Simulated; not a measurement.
# Rh3Ta, PBEsol: a self-consistent calculation at fixed positions

Program: an electronic-structure code (development build), plane waves with its own PAW datasets. The cell is strained, with displaced atoms. It was generated, and needn't be a real material.

## Input

Lengths are in Å, energies in eV and positions fractional. Keys for the starting density, mixing and convergence are left out.

```yaml
crystal:
  lattice:
    - [3.841909, -0.005522, 0.015589]
    - [-0.005522, 3.900677, 0.014094]
    - [0.015589, 0.014094, 3.92917]
  atoms:
    - { symbol: Rh, position: [0.970659, 0.501965, 0.523684], spin: 1, spin_axis: [1.0, 0.0, 0.0] }
    - { symbol: Rh, position: [0.507946, 0.057003, 0.563277], spin: 1, spin_axis: [1.0, 0.0, 0.0] }
    - { symbol: Rh, position: [0.515792, 0.511369, 0.954269], spin: 1, spin_axis: [1.0, 0.0, 0.0] }
    - { symbol: Ta, position: [0.963401, 0.078248, 0.978409] }
kpoints:
  mp_grid: { grid: [5, 5, 5], shift: [0.0, 0.5, 0.0] }
magnetization:
  noncollinear: true
  spin_orbit: false
  spin_spiral: { q: [0.0, 0.0, 0.0] }
scf:
  occupations: { method: fermi_dirac }
hamiltonian:
  pseudopotentials: { kind: paw }
  xc: pbesol
basis:
  ecutwfc: 420
```

## Result

- Free energy: -28823.2943 eV per cell, -7205.8236 eV per atom (its zero depends on the PAW datasets)
- Energy extrapolated to zero smearing: -28823.2485 eV per cell
- Valence electrons: 64
- k-points at the start of the run: 63
- Spin: spinor wavefunctions, with every site's spin moment under 0.01 μB

Electrons near each atom are the smooth valence density's integral over a sphere (radii in Å: Rh 1.40, Ta 1.40). The spheres may overlap, only waves up to 11 Å⁻¹ are summed, and the values aren't ionic charges.

| Atom | Electrons |
|---|---|
| Rh 1 | 16.67 |
| Rh 2 | 16.75 |
| Rh 3 | 16.77 |
| Ta 4 | 11.60 |

Long-wave Fourier components of the smooth valence density, as its integral over the cell times exp(-iG·r), in electrons:

| h k l | d, Å | Re | Im |
|---|---|---|---|
| 0 0 1 | 3.929 | -3.80 | 11.7 |
| 0 1 0 | 3.901 | -6.15 | -7.46 |
| 1 0 0 | 3.842 | -4.69 | 6.15 |
| 0 1 1 | 2.778 | -1.57 | 1.05 |
| 0 1 -1 | 2.758 | -4.63 | 0.88 |
| 1 0 1 | 2.758 | -5.23 | -4.32 |
| 1 -1 0 | 2.741 | -4.86 | -1.27 |
| 1 0 -1 | 2.736 | -3.36 | 4.38 |
| 1 1 0 | 2.733 | -3.40 | -0.98 |
| 1 1 1 | 2.255 | 25.4 | -5.12 |
| 1 -1 1 | 2.249 | 25.9 | 4.88 |
| 1 -1 -1 | 2.247 | 24.3 | 7.65 |
| 1 1 -1 | 2.232 | 25.9 | -2.68 |
| 0 0 2 | 1.964 | 19.2 | -2.10 |

This state isn't known to be the ground state.
